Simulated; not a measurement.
# Ni2TiSn, PBE: a self-consistent calculation at fixed positions

Program: an electronic-structure code (development build), plane waves with its own PAW datasets. The cell is a known structure type with other elements put in, at an estimated volume. It was generated, and needn't be a real material.

## Input

Lengths are in Å, energies in eV and positions fractional. Keys for the starting density, mixing and convergence are left out.

```yaml
crystal:
  lattice:
    - [0.0, 3.03425, 3.03425]
    - [3.03425, 0.0, 3.03425]
    - [3.03425, 3.03425, 0.0]
  atoms:
    - { symbol: Ni, position: [0.25, 0.25, 0.25] }
    - { symbol: Ni, position: [0.75, 0.75, 0.75] }
    - { symbol: Ti, position: [0.5, 0.5, 0.5] }
    - { symbol: Sn, position: [0.0, 0.0, 0.0] }
kpoints:
  mp_grid: { grid: [5, 5, 5], shift: [0.0, 0.0, 0.0] }
magnetization:
  spin_polarized: false
scf:
  occupations: { method: fermi_dirac }
  lower_state_search: "off"
hamiltonian:
  pseudopotentials: { kind: paw }
  xc: pbe
basis:
  ecutwfc: 420
```

## Result

- Free energy: -20205.0769 eV per cell, -5051.2692 eV per atom (its zero depends on the PAW datasets)
- Energy extrapolated to zero smearing: -20205.0478 eV per cell
- Valence electrons: 62
- k-points at the start of the run: 10
- Spin: not polarised

Electrons near each atom are the smooth valence density's integral over a sphere (radii in Å: Ni 1.38, Ti 1.40, Sn 1.40). The spheres may overlap, only waves up to 11 Å⁻¹ are summed, and the values aren't ionic charges.

| Atom | Electrons |
|---|---|
| Ni 1 | 17.86 |
| Ni 2 | 17.86 |
| Ti 3 | 11.09 |
| Sn 4 | 12.67 |

Long-wave Fourier components of the smooth valence density, as its integral over the cell times exp(-iG·r), in electrons:

| h k l | d, Å | Re | Im |
|---|---|---|---|
| 0 1 0 | 3.504 | 1.06 | 0.00 |
| 1 0 0 | 3.504 | 1.06 | 0.00 |
| 1 1 1 | 3.504 | 1.06 | 0.00 |
| 0 0 1 | 3.504 | 1.06 | 0.00 |
| 0 1 1 | 3.034 | -11.9 | 0.00 |
| 1 0 1 | 3.034 | -11.9 | 0.00 |
| 1 1 0 | 3.034 | -11.9 | 0.00 |
| 1 1 2 | 2.146 | 33.1 | 0.00 |
| 1 2 1 | 2.146 | 33.1 | 0.00 |
| 1 -1 0 | 2.146 | 33.1 | 0.00 |
| 2 1 1 | 2.146 | 33.1 | 0.00 |
| 0 1 -1 | 2.146 | 33.1 | 0.00 |
| 1 0 -1 | 2.146 | 33.1 | 0.00 |
| 0 2 1 | 1.830 | 0.35 | 0.00 |

This state isn't known to be the ground state.
